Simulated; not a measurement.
# Se4PInCd, a composed functional: a self-consistent calculation at fixed positions

Program: an electronic-structure code (development build), plane waves with its own PAW datasets. The cell is a known structure type with other elements put in, then strained and with its atoms displaced. It was generated, and needn't be a real material.

## Input

Lengths are in Å, energies in eV and positions fractional. Keys for the starting density, mixing and convergence are left out.

```yaml
crystal:
  lattice:
    - [4.058563, -0.021072, 0.046405]
    - [-2.047531, 3.457601, -0.020137]
    - [0.150831, 0.011506, 13.217199]
  atoms:
    - { symbol: Se, position: [0.029186, 0.021397, 0.347087] }
    - { symbol: Se, position: [0.319908, 0.641488, 0.087869] }
    - { symbol: P, position: [0.298137, 0.685178, 0.264569] }
    - { symbol: In, position: [0.326388, 0.632291, 0.811083] }
    - { symbol: Cd, position: [0.086376, 0.06573, 0.537988] }
    - { symbol: Se, position: [0.660274, 0.359605, 0.92532] }
    - { symbol: Se, position: [0.270657, 0.64197, 0.603009] }
kpoints:
  mp_grid: { grid: [5, 5, 2], shift: [0.5, 0.5, 0.5] }
magnetization:
  spin_polarized: false
scf:
  occupations: { method: gaussian, width: 0.013 }
  lower_state_search: "off"
hamiltonian:
  pseudopotentials: { kind: paw }
  xc: { exchange: pbe, correlation: lyp }
basis:
  ecutwfc: 420
```

## Result

- Free energy: -36477.1201 eV per cell, -5211.0172 eV per atom (its zero depends on the PAW datasets)
- Energy extrapolated to zero smearing: -36477.1201 eV per cell
- Valence electrons: 102
- k-points at the start of the run: 25
- Spin: not polarised

Electrons near each atom are the smooth valence density's integral over a sphere (radii in Å: Se 1.40, P 1.39, In 1.40, Cd 1.40). The spheres may overlap, only waves up to 11 Å⁻¹ are summed, and the values aren't ionic charges.

| Atom | Electrons |
|---|---|
| Se 1 | 15.05 |
| Se 2 | 14.83 |
| P 3 | 4.31 |
| In 4 | 11.39 |
| Cd 5 | 19.15 |
| Se 6 | 14.88 |
| Se 7 | 15.42 |

Long-wave Fourier components of the smooth valence density, as its integral over the cell times exp(-iG·r), in electrons:

| h k l | d, Å | Re | Im |
|---|---|---|---|
| 0 0 1 | 13.215 | -8.80 | 6.97 |
| 0 0 2 | 6.607 | 18.3 | -1.47 |
| 0 0 3 | 4.405 | -1.96 | 18.4 |
| 1 -1 0 | 3.513 | 4.70 | 15.0 |
| 1 0 0 | 3.481 | 6.70 | -31.8 |
| 0 1 0 | 3.447 | -3.83 | 10.1 |
| 1 -1 1 | 3.411 | -23.2 | -14.1 |
| 1 0 1 | 3.383 | -26.7 | 4.51 |
| 1 -1 -1 | 3.379 | -22.2 | 8.28 |
| 1 0 -1 | 3.349 | -30.2 | 25.4 |
| 0 1 1 | 3.337 | -28.6 | -13.6 |
| 0 1 -1 | 3.334 | -27.9 | 15.6 |
| 0 0 4 | 3.304 | -18.9 | -32.4 |
| 1 -1 2 | 3.126 | 25.1 | 3.61 |

This state isn't known to be the ground state.
